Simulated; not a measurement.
# ScRh3, a composed functional: a self-consistent calculation at fixed positions

Program: an electronic-structure code (development build), plane waves with its own PAW datasets. The cell matches entry 1523573 of the Crystallography Open Database, at 1.033 times its volume per atom.

## Input

Lengths are in Å, energies in eV and positions fractional. Keys for the starting density, mixing and convergence are left out.

```yaml
crystal:
  lattice:
    - [3.951468, 0.0, 0.0]
    - [0.0, 3.951468, 0.0]
    - [0.0, 0.0, 3.951468]
  atoms:
    - { symbol: Sc, position: [0.0, 0.0, 0.0] }
    - { symbol: Rh, position: [0.0, 0.5, 0.5] }
    - { symbol: Rh, position: [0.5, 0.0, 0.5] }
    - { symbol: Rh, position: [0.5, 0.5, 0.0] }
kpoints:
  mp_grid: { grid: [3, 3, 3], shift: [0, 0, 0] }
magnetization:
  spin_polarized: false
scf:
  occupations: { method: methfessel_paxton, width: 0.0514 }
hamiltonian:
  pseudopotentials: { kind: paw }
  xc: { exchange: pbe, correlation: pbe, exx: { coeff: 0.374 } }
basis:
  ecutwfc: 420
```

## Result

The hybrid ran on the mesh above. Its free energy and density were then corrected to a 5×5×5 mesh, by adding the change that a PBE run showed between the two meshes.

- Free energy: -21353.9716 eV per cell, -5338.4929 eV per atom (its zero depends on the PAW datasets)
- Valence electrons: 62
- k-points at the start of the run: 4
- Spin: not polarised

Electrons near each atom are the smooth valence density's integral over a sphere (radii in Å: Sc 1.40, Rh 1.40). The spheres may overlap, only waves up to 11 Å⁻¹ are summed, and the values aren't ionic charges.

| Atom | Electrons |
|---|---|
| Sc 1 | 9.63 |
| Rh 2 | 16.35 |
| Rh 3 | 16.35 |
| Rh 4 | 16.35 |

Long-wave Fourier components of the smooth valence density, as its integral over the cell times exp(-iG·r), in electrons:

| h k l | d, Å | Re | Im |
|---|---|---|---|
| 0 0 1 | 3.951 | -5.29 | 0.00 |
| 0 1 0 | 3.951 | -5.29 | 0.00 |
| 1 0 0 | 3.951 | -5.29 | 0.00 |
| 0 1 1 | 2.794 | -4.24 | 0.00 |
| 0 1 -1 | 2.794 | -4.24 | 0.00 |
| 1 0 1 | 2.794 | -4.24 | 0.00 |
| 1 0 -1 | 2.794 | -4.24 | 0.00 |
| 1 1 0 | 2.794 | -4.24 | 0.00 |
| 1 -1 0 | 2.794 | -4.24 | 0.00 |
| 1 1 1 | 2.281 | 28.7 | 0.00 |
| 1 1 -1 | 2.281 | 28.7 | 0.00 |
| 1 -1 1 | 2.281 | 28.7 | 0.00 |
| 1 -1 -1 | 2.281 | 28.7 | 0.00 |
| 0 0 2 | 1.976 | 23.6 | 0.00 |

This state isn't known to be the ground state.
